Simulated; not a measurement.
# NbO3Ca, PBE +U: a self-consistent calculation at fixed positions

Program: an electronic-structure code (development build), plane waves with its own PAW datasets. The cell is a known structure type with other elements put in, at an estimated volume. It was generated, and needn't be a real material.

## Input

Lengths are in Å, energies in eV and positions fractional. Keys for the starting density, mixing and convergence are left out.

```yaml
crystal:
  lattice:
    - [4.03621778, 0.0, 0.0]
    - [0.0, 4.03621778, 0.0]
    - [0.0, 0.0, 4.03621778]
  atoms:
    - { symbol: Nb, position: [0.0, 0.0, 0.0], spin: 1.0 }
    - { symbol: O, position: [0.5, 0.0, 0.0] }
    - { symbol: O, position: [0.0, 0.5, 0.0] }
    - { symbol: O, position: [0.0, 0.0, 0.5] }
    - { symbol: Ca, position: [0.5, 0.5, 0.5] }
kpoints:
  mp_grid: { grid: [5, 5, 5], shift: [0.5, 0.5, 0.5] }
magnetization:
  spin_polarized: true
scf:
  occupations: { method: fermi_dirac, width: 0.0189 }
hamiltonian:
  pseudopotentials: { kind: paw }
  xc: pbe
  hubbard:
    projectors: all-electron-ortho-atomic
    sites: [{ species: Nb, l: d, u_eff: 3.72 }]
basis:
  ecutwfc: 420
```

## Result

- Free energy: -8073.4981 eV per cell, -1614.6996 eV per atom (its zero depends on the PAW datasets)
- Energy extrapolated to zero smearing: -8073.4976 eV per cell
- Valence electrons: 41
- k-points at the start of the run: 63 (the crystal's symmetry wasn't imposed)
- Spin: collinear
- Total spin moment of the cell: about 0.0 μB

Electrons near each atom are the smooth valence density's integral over a sphere (radii in Å: Nb 1.40, O 0.95, Ca 1.40). The spheres may overlap, only waves up to 11 Å⁻¹ are summed, and the values aren't ionic charges. The spin moments are the program's own, from other spheres that don't overlap.

| Atom | Electrons | Spin moment, μB |
|---|---|---|
| Nb 1 | 11.99 | 0.02 |
| O 2 | 5.75 | 0.00 |
| O 3 | 5.75 | 0.00 |
| O 4 | 5.75 | 0.00 |
| Ca 5 | 8.29 | 0.00 |

Eigenvalues of the Hubbard occupation matrices (spin up; spin down):

- Nb 1 4d: 0.31 0.31 0.35 0.37 0.42; 0.31 0.31 0.35 0.37 0.38

Long-wave Fourier components of the smooth valence density, as the integral over the cell of the density times exp(-iG·r), in electrons:

| h k l | d, Å | Re | Im |
|---|---|---|---|
| 0 0 1 | 4.036 | 7.04 | 0.00 |
| 0 1 0 | 4.036 | 7.03 | 0.00 |
| 1 0 0 | 4.036 | 7.04 | 0.00 |
| 0 1 1 | 2.854 | 7.29 | 0.00 |
| 0 1 -1 | 2.854 | 7.29 | 0.00 |
| 1 0 1 | 2.854 | 7.28 | 0.00 |
| 1 0 -1 | 2.854 | 7.30 | 0.00 |
| 1 1 0 | 2.854 | 7.29 | 0.00 |
| 1 -1 0 | 2.854 | 7.29 | 0.00 |
| 1 1 1 | 2.330 | -10.5 | 0.00 |
| 1 1 -1 | 2.330 | -10.5 | 0.00 |
| 1 -1 1 | 2.330 | -10.5 | 0.00 |
| 1 -1 -1 | 2.330 | -10.5 | 0.00 |
| 0 0 2 | 2.018 | 16.6 | 0.00 |

This state isn't known to be the ground state.
